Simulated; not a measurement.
# O3CoHo, LDA +U: a self-consistent calculation at fixed positions

Program: an electronic-structure code (development build), plane waves with its own PAW datasets. The cell is a known structure type with other elements put in, at an estimated volume. It was generated, and needn't be a real material.

## Input

Lengths are in Å, energies in eV and positions fractional. Keys for the starting density, mixing and convergence are left out.

```yaml
crystal:
  lattice:
    - [3.716719, 0.0, 0.0]
    - [0.0, 3.716719, 0.0]
    - [0.0, 0.0, 3.716719]
  atoms:
    - { symbol: O, position: [0.5, 0.5, 0.0] }
    - { symbol: O, position: [0.0, 0.5, 0.5] }
    - { symbol: O, position: [0.5, 0.0, 0.5] }
    - { symbol: Co, position: [0.5, 0.5, 0.5] }
    - { symbol: Ho, position: [0.0, 0.0, 0.0] }
kpoints:
  mp_grid: { grid: [5, 5, 5], shift: [0.0, 0.0, 0.0] }
magnetization:
  spin_polarized: true
scf:
  occupations: { method: fermi_dirac, width: 0.0317 }
hamiltonian:
  pseudopotentials: { kind: paw }
  xc: lda
  hubbard:
    projectors: all-electron-ortho-atomic
    sites:
      - { species: Co, l: d, u: 4.61, j: 0.87 }
      - { species: Ho, l: f, u: 3.82, j: 0.4 }
    double_counting: amf
basis:
  ecutwfc: 420
```

## Result

- Free energy: -17835.5349 eV per cell, -3567.1070 eV per atom (its zero depends on the PAW datasets)
- Energy extrapolated to zero smearing: -17835.5349 eV per cell
- Valence electrons: 56
- k-points at the start of the run: 63 (the crystal's symmetry wasn't imposed)
- Spin: collinear
- Total spin moment of the cell: about 2.0 μB

Electrons near each atom are the smooth valence density's integral over a sphere (radii in Å: O 0.95, Co 1.39, Ho 1.40). The spheres may overlap, only waves up to 11 Å⁻¹ are summed, and the values aren't ionic charges. The spin moments are the program's own, from other spheres that don't overlap.

| Atom | Electrons | Spin moment, μB |
|---|---|---|
| O 1 | 5.73 | 0.01 |
| O 2 | 5.73 | 0.01 |
| O 3 | 5.73 | 0.02 |
| Co 4 | 18.47 | 0.00 |
| Ho 5 | 18.68 | 1.94 |

Long-wave Fourier components of the smooth valence density, as its integral over the cell times exp(-iG·r), in electrons:

| h k l | d, Å | Re | Im |
|---|---|---|---|
| 0 0 1 | 3.717 | -3.39 | 0.00 |
| 0 1 0 | 3.717 | -3.39 | 0.00 |
| 1 0 0 | 3.717 | -3.39 | 0.00 |
| 0 1 1 | 2.628 | 19.6 | 0.00 |
| 0 1 -1 | 2.628 | 19.6 | 0.00 |
| 1 0 1 | 2.628 | 19.6 | 0.00 |
| 1 0 -1 | 2.628 | 19.6 | 0.00 |
| 1 1 0 | 2.628 | 19.6 | 0.00 |
| 1 -1 0 | 2.628 | 19.6 | 0.00 |
| 1 1 1 | 2.146 | 9.88 | 0.00 |
| 1 1 -1 | 2.146 | 9.88 | 0.00 |
| 1 -1 1 | 2.146 | 9.88 | 0.00 |
| 1 -1 -1 | 2.146 | 9.88 | 0.00 |
| 0 0 2 | 1.858 | 25.4 | 0.00 |

This state isn't known to be the ground state. An open f shell has many self-consistent states, and a run often ends in a higher one.
